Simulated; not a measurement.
# Mn4Pt4Sb4, r2SCAN: a self-consistent calculation at fixed positions

Program: an electronic-structure code (development build), plane waves with its own PAW datasets. The cell is a slab in vacuum. It was generated, and needn't be a real material.

## Input

Lengths are in Å, energies in eV and positions fractional. Keys for the starting density, mixing and convergence are left out.

```yaml
crystal:
  lattice:
    - [4.311091, 0.0, 0.0]
    - [2.155325, -3.732942, 0.0]
    - [0.0, 0.0, 28.79014711]
  atoms:
    - { symbol: Mn, position: [0.402047, 0.456528, 0.31514513] }
    - { symbol: Mn, position: [0.774212, 0.688292, 0.4222742] }
    - { symbol: Mn, position: [0.019959, 0.081023, 0.56211908] }
    - { symbol: Mn, position: [0.403454, 0.377563, 0.68914103] }
    - { symbol: Pt, position: [0.723115, 0.800314, 0.34279077] }
    - { symbol: Pt, position: [0.039605, 0.022763, 0.46856217] }
    - { symbol: Pt, position: [0.421528, 0.42533, 0.58910121] }
    - { symbol: Pt, position: [0.796497, 0.769844, 0.70476011] }
    - { symbol: Sb, position: [0.084706, 0.097254, 0.2952399] }
    - { symbol: Sb, position: [0.372879, 0.427001, 0.41209063] }
    - { symbol: Sb, position: [0.762977, 0.679235, 0.52298448] }
    - { symbol: Sb, position: [0.036143, 0.105514, 0.65632327] }
kpoints:
  mp_grid: { grid: [5, 5, 1], shift: [0.0, 0.0, 0.0] }
magnetization:
  spin_polarized: false
scf:
  occupations: { method: fermi_dirac, width: 0.0231 }
  lower_state_search: "off"
hamiltonian:
  pseudopotentials: { kind: paw }
  xc: r2scan
efield:
  axis: 3
  dipole_correction: true
  amplitude: 0.274
basis:
  ecutwfc: 500
```

## Result

- Free energy: -91751.6924 eV per cell, -7645.9744 eV per atom (its zero depends on the PAW datasets)
- Energy extrapolated to zero smearing: -91751.6759 eV per cell
- Valence electrons: 192
- k-points at the start of the run: 13
- Spin: not polarised

Electrons near each atom are the smooth valence density's integral over a sphere (radii in Å: Mn 1.40, Pt 1.40, Sb 1.40). The spheres may overlap, only waves up to 11 Å⁻¹ are summed, and the values aren't ionic charges.

| Atom | Electrons |
|---|---|
| Mn 1 | 14.74 |
| Mn 2 | 15.05 |
| Mn 3 | 14.72 |
| Mn 4 | 14.81 |
| Pt 5 | 17.13 |
| Pt 6 | 16.99 |
| Pt 7 | 16.95 |
| Pt 8 | 17.10 |
| Sb 9 | 13.27 |
| Sb 10 | 13.35 |
| Sb 11 | 13.12 |
| Sb 12 | 13.23 |

Long-wave Fourier components of the smooth valence density, as its integral over the cell times exp(-iG·r), in electrons:

| h k l | d, Å | Re | Im |
|---|---|---|---|
| 0 0 1 | 28.790 | -126 | -0.57 |
| 0 0 2 | 14.395 | 2.82 | 3.31 |
| 0 0 3 | 9.597 | 49.7 | -5.02 |
| 0 0 4 | 7.197 | -9.08 | 1.53 |
| 0 0 5 | 5.758 | -34.7 | 4.49 |
| 0 0 6 | 4.798 | 12.3 | -5.61 |
| 0 0 7 | 4.113 | 43.5 | 0.26 |
| 1 0 0 | 3.733 | 9.63 | 7.75 |
| 1 1 0 | 3.733 | 6.79 | 12.4 |
| 0 1 0 | 3.733 | -4.08 | 3.61 |
| 1 0 1 | 3.703 | -11.4 | -2.87 |
| 1 0 -1 | 3.703 | -8.98 | -11.1 |
| 1 1 1 | 3.702 | -15.5 | -0.01 |
| 1 1 -1 | 3.702 | -0.41 | -6.67 |

This state isn't known to be the ground state.
